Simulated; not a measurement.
# Ca2Zn2Ni2, RPBE: a self-consistent calculation at fixed positions

Program: an electronic-structure code (development build), plane waves with its own PAW datasets. The cell is a known structure type with other elements put in, then strained and with its atoms displaced. It was generated, and needn't be a real material.

## Input

Lengths are in Å, energies in eV and positions fractional. Keys for the starting density, mixing and convergence are left out.

```yaml
crystal:
  lattice:
    - [4.287787, -0.008368, -0.00552]
    - [-2.151141, 3.729908, 0.003452]
    - [-0.009045, 0.001309, 7.033956]
  atoms:
    - { symbol: Ca, position: [0.044617, 0.999489, 0.227721] }
    - { symbol: Ca, position: [0.999151, 0.011256, 0.780549] }
    - { symbol: Zn, position: [0.287339, 0.642373, 0.050585] }
    - { symbol: Zn, position: [0.671725, 0.325836, 0.535391] }
    - { symbol: Ni, position: [0.36292, 0.674737, 0.477853] }
    - { symbol: Ni, position: [0.709948, 0.370169, 0.935562] }
kpoints:
  mp_grid: { grid: [5, 5, 3], shift: [0.0, 0.0, 0.0] }
magnetization:
  spin_polarized: false
scf:
  occupations: { method: fermi_dirac, width: 0.0554 }
  lower_state_search: "off"
hamiltonian:
  pseudopotentials: { kind: paw }
  xc: rpbe
basis:
  ecutwfc: 420
```

## Result

- Free energy: -21980.6800 eV per cell, -3663.4467 eV per atom (its zero depends on the PAW datasets)
- Energy extrapolated to zero smearing: -21980.6661 eV per cell
- Valence electrons: 80
- k-points at the start of the run: 38
- Spin: not polarised

Electrons near each atom are the smooth valence density's integral over a sphere (radii in Å: Ca 1.40, Zn 1.40, Ni 1.38). The spheres may overlap, only waves up to 11 Å⁻¹ are summed, and the values aren't ionic charges.

| Atom | Electrons |
|---|---|
| Ca 1 | 8.59 |
| Ca 2 | 8.64 |
| Zn 3 | 11.42 |
| Zn 4 | 11.33 |
| Ni 5 | 17.45 |
| Ni 6 | 17.57 |

Long-wave Fourier components of the smooth valence density, as its integral over the cell times exp(-iG·r), in electrons:

| h k l | d, Å | Re | Im |
|---|---|---|---|
| 0 0 1 | 7.034 | 1.38 | 3.25 |
| 0 1 0 | 3.726 | -14.0 | 0.96 |
| 1 -1 0 | 3.723 | -11.8 | -0.47 |
| 1 0 0 | 3.710 | -7.08 | 0.51 |
| 0 0 2 | 3.517 | 27.7 | 5.87 |
| 1 -1 -1 | 3.294 | -8.23 | -9.02 |
| 0 1 1 | 3.293 | 8.27 | -10.1 |
| 0 1 -1 | 3.292 | -12.1 | -5.75 |
| 1 -1 1 | 3.287 | 8.24 | -12.0 |
| 1 0 -1 | 3.284 | 23.1 | 7.51 |
| 1 0 1 | 3.279 | -2.97 | 7.16 |
| 1 -1 -2 | 2.560 | -30.6 | 4.89 |
| 0 1 2 | 2.558 | -23.3 | 0.42 |
| 0 1 -2 | 2.557 | -31.7 | 6.31 |

This state isn't known to be the ground state.
